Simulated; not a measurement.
# PrBi2F4I, PBE: a self-consistent calculation at fixed positions

Program: an electronic-structure code (development build), plane waves with its own PAW datasets. The cell is a known structure type with other elements put in, at an estimated volume. It was generated, and needn't be a real material.

## Input

Lengths are in Å, energies in eV and positions fractional. Keys for the starting density, mixing and convergence are left out.

```yaml
crystal:
  lattice:
    - [4.069032, 0.0, 0.0]
    - [0.0, 4.069032, 0.0]
    - [0.0, 0.0, 9.820188]
  atoms:
    - { symbol: Pr, position: [0.0, 0.0, 0.0] }
    - { symbol: Bi, position: [0.5, 0.5, 0.7344] }
    - { symbol: Bi, position: [0.5, 0.5, 0.2656] }
    - { symbol: F, position: [0.5, 0.0, 0.847] }
    - { symbol: F, position: [0.0, 0.5, 0.847] }
    - { symbol: F, position: [0.5, 0.0, 0.153] }
    - { symbol: F, position: [0.0, 0.5, 0.153] }
    - { symbol: I, position: [0.0, 0.0, 0.5] }
kpoints:
  mp_grid: { grid: [5, 5, 2], shift: [0.0, 0.0, 0.0] }
magnetization:
  spin_polarized: false
scf:
  occupations: { method: fermi_dirac }
  lower_state_search: "off"
hamiltonian:
  pseudopotentials: { kind: paw }
  xc: pbe
basis:
  ecutwfc: 420
```

## Result

- Free energy: -42475.0588 eV per cell, -5309.3824 eV per atom (its zero depends on the PAW datasets)
- Energy extrapolated to zero smearing: -42474.7319 eV per cell
- Valence electrons: 88
- k-points at the start of the run: 12
- Spin: not polarised

Electrons near each atom are the smooth valence density's integral over a sphere (radii in Å: Pr 1.40, Bi 1.40, F 0.96, I 1.40). The spheres may overlap, only waves up to 11 Å⁻¹ are summed, and the values aren't ionic charges.

| Atom | Electrons |
|---|---|
| Pr 1 | 10.39 |
| Bi 2 | 12.70 |
| Bi 3 | 12.70 |
| F 4 | 6.73 |
| F 5 | 6.73 |
| F 6 | 6.73 |
| F 7 | 6.73 |
| I 8 | 15.01 |

Long-wave Fourier components of the smooth valence density, as its integral over the cell times exp(-iG·r), in electrons:

| h k l | d, Å | Re | Im |
|---|---|---|---|
| 0 0 1 | 9.820 | 8.55 | 0.00 |
| 0 0 2 | 4.910 | -8.04 | 0.00 |
| 0 1 0 | 4.069 | -0.11 | 0.00 |
| 1 0 0 | 4.069 | -0.11 | 0.00 |
| 0 1 1 | 3.759 | -2.81 | 0.00 |
| 0 1 -1 | 3.759 | -2.81 | 0.00 |
| 1 0 1 | 3.759 | -2.81 | 0.00 |
| 1 0 -1 | 3.759 | -2.81 | 0.00 |
| 0 0 3 | 3.273 | -21.3 | 0.00 |
| 0 1 2 | 3.133 | 32.5 | 0.00 |
| 0 1 -2 | 3.133 | 32.5 | 0.00 |
| 1 0 2 | 3.133 | 32.5 | 0.00 |
| 1 0 -2 | 3.133 | 32.5 | 0.00 |
| 1 1 0 | 2.877 | 8.91 | 0.00 |

This state isn't known to be the ground state.
